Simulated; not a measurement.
# Bi2Cd2I2Se4, a composed functional: a self-consistent calculation at fixed positions

Program: an electronic-structure code (development build), plane waves with its own PAW datasets. The cell is strained, with displaced atoms. It was generated, and needn't be a real material.

## Input

Lengths are in Å, energies in eV and positions fractional. Keys for the starting density, mixing and convergence are left out.

```yaml
crystal:
  lattice:
    - [0.008527, 4.110126, 0.021104]
    - [6.700592, -2.04117, 0.008011]
    - [0.125991, -0.050991, -10.108803]
  atoms:
    - { symbol: Bi, position: [0.29689, 0.557248, 0.313301] }
    - { symbol: Bi, position: [0.708959, 0.41231, 0.69555] }
    - { symbol: Cd, position: [0.990981, 0.996575, 0.505276] }
    - { symbol: Cd, position: [0.035568, 0.004958, 0.991434] }
    - { symbol: I, position: [0.380777, 0.727655, 0.925195] }
    - { symbol: I, position: [0.644345, 0.271897, 0.078807] }
    - { symbol: Se, position: [0.933155, 0.864387, 0.258875] }
    - { symbol: Se, position: [0.077258, 0.15758, 0.743329] }
    - { symbol: Se, position: [0.351973, 0.715799, 0.571237] }
    - { symbol: Se, position: [0.655824, 0.299918, 0.439505] }
kpoints:
  mp_grid: { grid: [5, 3, 2], shift: [0.0, 0.5, 0.0] }
magnetization:
  spin_polarized: false
scf:
  occupations: { method: fermi_dirac }
  lower_state_search: "off"
hamiltonian:
  pseudopotentials: { kind: paw }
  xc:
    exchange: { pbe: { weight: 1.0, kappa: 0.977, mu: 0.159 } }
    correlation: lda
basis:
  ecutwfc: 420
```

## Result

- Free energy: -78253.2363 eV per cell, -7825.3236 eV per atom (its zero depends on the PAW datasets)
- Energy extrapolated to zero smearing: -78253.2361 eV per cell
- Valence electrons: 168
- k-points at the start of the run: 16
- Spin: not polarised

Electrons near each atom are the smooth valence density's integral over a sphere (radii in Å: Bi 1.40, Cd 1.40, I 1.40, Se 1.40). The spheres may overlap, only waves up to 11 Å⁻¹ are summed, and the values aren't ionic charges.

| Atom | Electrons |
|---|---|
| Bi 1 | 12.64 |
| Bi 2 | 12.77 |
| Cd 3 | 18.69 |
| Cd 4 | 18.73 |
| I 5 | 15.19 |
| I 6 | 15.18 |
| Se 7 | 15.00 |
| Se 8 | 15.15 |
| Se 9 | 15.01 |
| Se 10 | 15.06 |

Long-wave Fourier components of the smooth valence density, as its integral over the cell times exp(-iG·r), in electrons:

| h k l | d, Å | Re | Im |
|---|---|---|---|
| 0 0 1 | 10.109 | -11.2 | 2.51 |
| 0 1 0 | 6.705 | 19.3 | -3.11 |
| 0 1 1 | 5.612 | 18.2 | 0.60 |
| 0 1 -1 | 5.562 | 2.06 | -1.36 |
| 0 0 2 | 5.054 | 24.0 | 0.35 |
| 0 1 2 | 4.055 | 12.7 | 1.16 |
| 0 1 -2 | 4.017 | 32.6 | 2.87 |
| 1 0 0 | 3.934 | 16.8 | -1.54 |
| 1 -1 0 | 3.925 | 18.1 | -0.35 |
| 1 0 -1 | 3.675 | -10.8 | -3.49 |
| 1 -1 -1 | 3.674 | 10.5 | -1.30 |
| 1 0 1 | 3.658 | 9.22 | -3.23 |
| 1 -1 1 | 3.643 | -8.96 | -3.07 |
| 0 0 3 | 3.370 | 14.2 | 3.04 |

This state isn't known to be the ground state.
